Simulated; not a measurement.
# Mg2Bi2CaPr2Se2, r2SCAN: a self-consistent calculation at fixed positions

Program: an electronic-structure code (development build), plane waves with its own PAW datasets. The cell is a stack of two films. It was generated, and needn't be a real material.

## Input

Lengths are in Å, energies in eV and positions fractional. Keys for the starting density, mixing and convergence are left out.

```yaml
crystal:
  lattice:
    - [4.373524, 0.162317, 0.05267]
    - [2.046191, -3.698656, 0.065138]
    - [0.178826, -0.152126, 15.321388]
  atoms:
    - { symbol: Mg, position: [0.996138, 0.16258, 0.085146] }
    - { symbol: Mg, position: [0.338659, 0.503148, 0.488644] }
    - { symbol: Bi, position: [0.930067, 0.17484, 0.417843] }
    - { symbol: Bi, position: [0.303967, 0.485727, 0.144046] }
    - { symbol: Ca, position: [0.653135, 0.778727, 0.280721] }
    - { symbol: Pr, position: [0.88028, 0.313332, 0.647846] }
    - { symbol: Pr, position: [0.274142, 0.680963, 0.848552] }
    - { symbol: Se, position: [0.58419, 0.004542, 0.746315] }
    - { symbol: Se, position: [0.838436, 0.35825, 0.944938] }
kpoints:
  mp_grid: { grid: [5, 5, 2], shift: [0.5, 0.5, 0.0] }
magnetization:
  spin_polarized: false
scf:
  occupations: { method: fermi_dirac }
  lower_state_search: standard
hamiltonian:
  pseudopotentials: { kind: paw }
  xc: r2scan
basis:
  ecutwfc: 500
```

## Result

- Free energy: -55355.5533 eV per cell, -6150.6170 eV per atom (its zero depends on the PAW datasets)
- Valence electrons: 118
- Spin: not polarised

Electrons near each atom are the smooth valence density's integral over a sphere (radii in Å: Mg 1.40, Bi 1.40, Ca 1.40, Pr 1.40, Se 1.40). The spheres may overlap, only waves up to 11 Å⁻¹ are summed, and the values aren't ionic charges.

| Atom | Electrons |
|---|---|
| Mg 1 | 9.32 |
| Mg 2 | 9.06 |
| Bi 3 | 13.13 |
| Bi 4 | 13.18 |
| Ca 5 | 8.39 |
| Pr 6 | 10.44 |
| Pr 7 | 10.46 |
| Se 8 | 15.32 |
| Se 9 | 15.28 |

Long-wave Fourier components of the smooth valence density, as its integral over the cell times exp(-iG·r), in electrons:

| h k l | d, Å | Re | Im |
|---|---|---|---|
| 0 0 1 | 15.316 | 7.34 | 7.31 |
| 0 0 2 | 7.658 | -1.02 | 3.64 |
| 0 0 3 | 5.105 | -7.73 | -16.7 |
| 1 0 0 | 3.905 | 5.76 | 8.52 |
| 0 0 4 | 3.829 | -2.87 | 17.4 |
| 1 0 1 | 3.794 | -4.04 | -7.98 |
| 1 0 -1 | 3.774 | 12.6 | 5.95 |
| 0 1 0 | 3.771 | -9.36 | -19.9 |
| 0 1 1 | 3.680 | -4.92 | 6.39 |
| 1 1 0 | 3.660 | 15.5 | -8.96 |
| 0 1 -1 | 3.644 | -8.00 | -9.16 |
| 1 1 1 | 3.586 | 1.83 | -10.3 |
| 1 1 -1 | 3.535 | 1.75 | -3.07 |
| 1 0 2 | 3.495 | 13.8 | -3.66 |

This state isn't known to be the ground state.
